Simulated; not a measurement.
# Pb2RuTeO6, PBEsol: a self-consistent calculation at fixed positions

Program: an electronic-structure code (development build), plane waves with its own PAW datasets. The cell is a known structure type with other elements put in, then strained and with its atoms displaced. It was generated, and needn't be a real material.

## Input

Lengths are in Å, energies in eV and positions fractional. Keys for the starting density, mixing and convergence are left out.

```yaml
crystal:
  lattice:
    - [-2.873156, 2.806705, 4.079488]
    - [2.774173, -2.861681, 4.048362]
    - [2.951126, 2.939651, -4.118374]
  atoms:
    - { symbol: Pb, position: [0.262465, 0.750443, 0.495598] }
    - { symbol: Pb, position: [0.740912, 0.25863, 0.503808] }
    - { symbol: Ru, position: [0.985566, 0.988717, 0.992687] }
    - { symbol: Te, position: [0.502538, 0.499963, 0.007066] }
    - { symbol: O, position: [0.257287, 0.269874, 0.51109] }
    - { symbol: O, position: [0.270044, 0.738688, 0.001348] }
    - { symbol: O, position: [0.731881, 0.728086, 0.469929] }
    - { symbol: O, position: [0.745903, 0.266708, 0.000571] }
    - { symbol: O, position: [0.273117, 0.270885, 0.021615] }
    - { symbol: O, position: [0.741103, 0.749305, 0.988054] }
kpoints:
  mp_grid: { grid: [4, 4, 5], shift: [0.0, 0.5, 0.0] }
magnetization:
  spin_polarized: false
scf:
  occupations: { method: fermi_dirac }
  lower_state_search: "off"
hamiltonian:
  pseudopotentials: { kind: paw }
  xc: pbesol
basis:
  ecutwfc: 420
```

## Result

- Free energy: -39585.7391 eV per cell, -3958.5739 eV per atom (its zero depends on the PAW datasets)
- Energy extrapolated to zero smearing: -39585.6350 eV per cell
- Valence electrons: 96
- k-points at the start of the run: 40
- Spin: not polarised

Electrons near each atom are the smooth valence density's integral over a sphere (radii in Å: Pb 1.40, Ru 1.40, Te 1.40, O 0.95). The spheres may overlap, only waves up to 11 Å⁻¹ are summed, and the values aren't ionic charges.

| Atom | Electrons |
|---|---|
| Pb 1 | 11.74 |
| Pb 2 | 11.73 |
| Ru 3 | 15.25 |
| Te 4 | 15.25 |
| O 5 | 5.62 |
| O 6 | 5.71 |
| O 7 | 5.71 |
| O 8 | 5.71 |
| O 9 | 5.68 |
| O 10 | 5.68 |

Long-wave Fourier components of the smooth valence density, as its integral over the cell times exp(-iG·r), in electrons:

| h k l | d, Å | Re | Im |
|---|---|---|---|
| 1 0 -1 | 4.733 | 1.14 | 0.25 |
| 0 1 -1 | 4.720 | -0.05 | -0.21 |
| 1 0 0 | 4.662 | -3.69 | 1.38 |
| 0 1 0 | 4.626 | -3.13 | 0.94 |
| 0 0 1 | 4.110 | 14.5 | -0.97 |
| 1 1 -1 | 4.063 | 14.4 | 2.43 |
| 1 -1 0 | 4.001 | 14.6 | 0.53 |
| 1 1 -2 | 2.929 | 23.9 | 1.32 |
| 1 -1 1 | 2.872 | 23.5 | -0.17 |
| 2 0 -1 | 2.862 | 23.3 | 2.42 |
| 1 -1 -1 | 2.861 | 23.5 | 1.16 |
| 1 1 0 | 2.852 | 23.6 | 0.79 |
| 0 2 -1 | 2.840 | 23.2 | 1.12 |
| 0 1 -2 | 2.489 | 1.88 | -0.97 |

This state isn't known to be the ground state.
